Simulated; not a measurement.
# CBrH3, a composed functional: a self-consistent calculation at fixed positions

Program: an electronic-structure code (development build), plane waves with its own PAW datasets. The system is an isolated atom, molecule or cluster in a periodic box.

## Input

Lengths are in Å, energies in eV and positions fractional. Keys for the starting density, mixing and convergence are left out.

```yaml
crystal:
  lattice:
    - [12.719205, 0.0, 0.0]
    - [0.0, 12.101684, 0.0]
    - [0.0, 0.0, 12.17294]
  atoms:
    - { symbol: C, position: [0.542843964, 0.494456193, 0.491165024] }
    - { symbol: Br, position: [0.411999238, 0.546018924, 0.430487847] }
    - { symbol: H, position: [0.588000762, 0.450841862, 0.444027319] }
    - { symbol: H, position: [0.586142283, 0.566977404, 0.522648131] }
    - { symbol: H, position: [0.52086905, 0.433022596, 0.569512153] }
kpoints:
  mp_grid: { grid: [1, 1, 1], shift: [0.0, 0.0, 0.0] }
magnetization:
  spin_polarized: false
scf:
  occupations: { method: cold, width: 0.0805 }
  lower_state_search: "off"
hamiltonian:
  pseudopotentials: { kind: paw }
  xc:
    exchange: { pbe: { weight: 1.0, kappa: 0.898, mu: 0.1345 } }
    correlation: pbe
basis:
  ecutwfc: 420
```

## Result

- Free energy: -3030.1543 eV per cell, -606.0309 eV per atom (its zero depends on the PAW datasets)
- Energy extrapolated to zero smearing: -3030.1543 eV per cell
- Valence electrons: 14
- k-points at the start of the run: 1
- Spin: not polarised

Electrons near each atom are the smooth valence density's integral over a sphere (radii in Å: C 1.06, Br 1.40, H 0.66). The spheres may overlap, only waves up to 11 Å⁻¹ are summed, and the values aren't ionic charges.

| Atom | Electrons |
|---|---|
| C 1 | 4.40 |
| Br 2 | 6.19 |
| H 3 | 1.04 |
| H 4 | 0.85 |
| H 5 | 0.71 |

Long-wave Fourier components of the smooth valence density, as its integral over the cell times exp(-iG·r), in electrons:

| h k l | d, Å | Re | Im |
|---|---|---|---|
| 1 0 0 | 12.719 | -12.0 | -1.46 |
| 0 0 1 | 12.173 | -12.6 | -2.86 |
| 0 1 0 | 12.102 | -12.9 | 1.50 |
| 1 0 1 | 8.794 | 9.55 | 3.35 |
| 1 0 -1 | 8.794 | 12.2 | -1.25 |
| 1 1 0 | 8.767 | 12.1 | 0.08 |
| 1 -1 0 | 8.767 | 10.1 | 2.40 |
| 0 1 1 | 8.582 | 12.4 | 1.33 |
| 0 1 -1 | 8.582 | 10.9 | -3.89 |
| 1 1 1 | 7.114 | -10.3 | -2.40 |
| 1 1 -1 | 7.114 | -11.4 | 2.61 |
| 1 -1 1 | 7.114 | -7.38 | -3.56 |
| 1 -1 -1 | 7.114 | -11.0 | -0.17 |
| 2 0 0 | 6.360 | 7.31 | 1.66 |

This state isn't known to be the ground state.
